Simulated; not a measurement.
# Br6Au2Bi2, a composed functional: a self-consistent calculation at fixed positions

Program: an electronic-structure code (development build), plane waves with its own PAW datasets. The cell is a known structure type with other elements put in, then strained and with its atoms displaced. It was generated, and needn't be a real material.

## Input

Lengths are in Å, energies in eV and positions fractional. Keys for the starting density, mixing and convergence are left out.

```yaml
crystal:
  lattice:
    - [0.02136, 7.064051, 0.035397]
    - [3.07515, -3.495818, 5.275638]
    - [5.158277, 3.520944, -5.237065]
  atoms:
    - { symbol: Br, position: [0.288002, 0.203373, 0.628861] }
    - { symbol: Br, position: [0.713897, 0.79139, 0.365788] }
    - { symbol: Au, position: [0.992413, 0.010684, 0.001688] }
    - { symbol: Bi, position: [0.768045, 0.286963, 0.748645] }
    - { symbol: Bi, position: [0.244184, 0.709876, 0.236074] }
    - { symbol: Au, position: [0.505174, 0.502713, 0.486929] }
    - { symbol: Br, position: [0.283974, 0.255695, 0.144881] }
    - { symbol: Br, position: [0.179555, 0.742931, 0.829583] }
    - { symbol: Br, position: [0.710399, 0.755293, 0.834493] }
    - { symbol: Br, position: [0.808135, 0.262518, 0.158802] }
kpoints:
  mp_grid: { grid: [3, 3, 3], shift: [0.0, 0.0, 0.0] }
magnetization:
  spin_polarized: false
scf:
  occupations: { method: fermi_dirac }
  lower_state_search: "off"
hamiltonian:
  pseudopotentials: { kind: paw }
  xc:
    exchange: { pbe: { weight: 1.0, kappa: 0.874, mu: 0.1471 } }
    correlation: pbe
basis:
  ecutwfc: 420
```

## Result

- Free energy: -67065.2377 eV per cell, -6706.5238 eV per atom (its zero depends on the PAW datasets)
- Energy extrapolated to zero smearing: -67065.0741 eV per cell
- Valence electrons: 110
- k-points at the start of the run: 14
- Spin: not polarised

Electrons near each atom are the smooth valence density's integral over a sphere (radii in Å: Br 1.40, Au 1.40, Bi 1.40). The spheres may overlap, only waves up to 11 Å⁻¹ are summed, and the values aren't ionic charges.

| Atom | Electrons |
|---|---|
| Br 1 | 6.14 |
| Br 2 | 6.33 |
| Au 3 | 18.18 |
| Bi 4 | 12.52 |
| Bi 5 | 12.52 |
| Au 6 | 18.12 |
| Br 7 | 6.15 |
| Br 8 | 6.08 |
| Br 9 | 6.09 |
| Br 10 | 6.16 |

Long-wave Fourier components of the smooth valence density, as its integral over the cell times exp(-iG·r), in electrons:

| h k l | d, Å | Re | Im |
|---|---|---|---|
| 0 0 1 | 7.094 | 5.65 | -1.00 |
| 0 1 0 | 5.908 | -3.69 | -0.80 |
| 1 0 0 | 5.898 | 1.02 | 1.40 |
| 1 -1 1 | 5.844 | 2.22 | 0.91 |
| 1 0 1 | 5.341 | 18.5 | 1.25 |
| 1 -1 0 | 5.300 | 18.3 | 2.48 |
| 0 1 -1 | 5.279 | 16.9 | -2.92 |
| 0 1 1 | 4.044 | 37.7 | 0.75 |
| 1 0 -1 | 4.010 | 44.2 | -2.68 |
| 1 -1 2 | 3.993 | 44.7 | 4.25 |
| 1 1 0 | 3.554 | 35.9 | -1.23 |
| 0 0 2 | 3.547 | 1.68 | -0.44 |
| 2 -1 1 | 3.532 | 37.4 | -0.25 |
| 1 -2 1 | 3.518 | 35.4 | 3.60 |

This state isn't known to be the ground state.
